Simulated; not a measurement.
# V2F4, PBEsol +U with spin-orbit coupling: a self-consistent calculation at fixed positions

Program: an electronic-structure code (development build), plane waves with its own PAW datasets. The cell is a known structure type with other elements put in, at an estimated volume. It was generated, and needn't be a real material.

## Input

Lengths are in Å, energies in eV and positions fractional. Keys for the starting density, mixing and convergence are left out.

```yaml
crystal:
  lattice:
    - [4.95980502, 0.0, 0.0]
    - [0.0, 4.95980502, 0.0]
    - [0.0, 0.0, 3.26033614]
  atoms:
    - { symbol: V, position: [0.0, 0.0, 0.0] }
    - { symbol: V, position: [0.5, 0.5, 0.5] }
    - { symbol: F, position: [0.304, 0.304, 0.0] }
    - { symbol: F, position: [0.696, 0.696, 0.0] }
    - { symbol: F, position: [0.804, 0.196, 0.5] }
    - { symbol: F, position: [0.196, 0.804, 0.5] }
kpoints:
  mp_grid: { grid: [4, 4, 6], shift: [0.0, 0.0, 0.5] }
magnetization:
  noncollinear: true
  spin_orbit: true
scf:
  occupations: { method: fermi_dirac }
hamiltonian:
  pseudopotentials: { kind: paw_fr }
  xc: pbesol
  hubbard:
    projectors: all-electron-ortho-atomic
    sites: [{ species: V, l: d, u: 7.79, j: 0.89 }]
basis:
  ecutwfc: 420
```

## Result

- Free energy: -8965.4244 eV per cell, -1494.2374 eV per atom (its zero depends on the PAW datasets)
- Energy extrapolated to zero smearing: -8965.3445 eV per cell
- Valence electrons: 54
- k-points at the start of the run: 48 (the crystal's symmetry wasn't imposed)
- Spin: spinor wavefunctions, with every site's spin moment under 0.01 μB

Electrons near each atom are the smooth valence density's integral over a sphere (radii in Å: V 1.40, F 0.96). The spheres may overlap, only waves up to 11 Å⁻¹ are summed, and the values aren't ionic charges.

| Atom | Electrons |
|---|---|
| V 1 | 11.98 |
| V 2 | 11.99 |
| F 3 | 6.73 |
| F 4 | 6.73 |
| F 5 | 6.74 |
| F 6 | 6.74 |

Eigenvalues of the Hubbard occupation matrices (spin and orbital together):

- V 1 3d: 0.03 0.03 0.07 0.07 0.08 0.08 0.54 0.54 1.00 1.00
- V 2 3d: 0.03 0.03 0.07 0.07 0.08 0.08 0.55 0.55 1.00 1.00

Long-wave Fourier components of the smooth valence density, as its integral over the cell times exp(-iG·r), in electrons:

| h k l | d, Å | Re | Im |
|---|---|---|---|
| 1 1 0 | 3.507 | 20.8 | 0.00 |
| 1 -1 0 | 3.507 | 20.8 | 0.00 |
| 0 1 1 | 2.724 | 8.64 | 0.00 |
| 0 1 -1 | 2.724 | 8.64 | 0.00 |
| 1 0 1 | 2.724 | 8.64 | 0.00 |
| 1 0 -1 | 2.724 | 8.64 | 0.00 |
| 0 2 0 | 2.480 | -0.63 | 0.00 |
| 2 0 0 | 2.480 | -0.63 | 0.00 |
| 1 1 1 | 2.388 | -16.8 | 0.00 |
| 1 1 -1 | 2.388 | -16.8 | 0.00 |
| 1 -1 1 | 2.388 | 16.7 | 0.00 |
| 1 -1 -1 | 2.388 | 16.7 | 0.00 |
| 1 2 0 | 2.218 | 10.5 | 0.00 |
| 1 -2 0 | 2.218 | -10.5 | 0.00 |

A later search on this cell and these settings reached a state 1294 meV per atom lower, so the state above isn't the ground state.
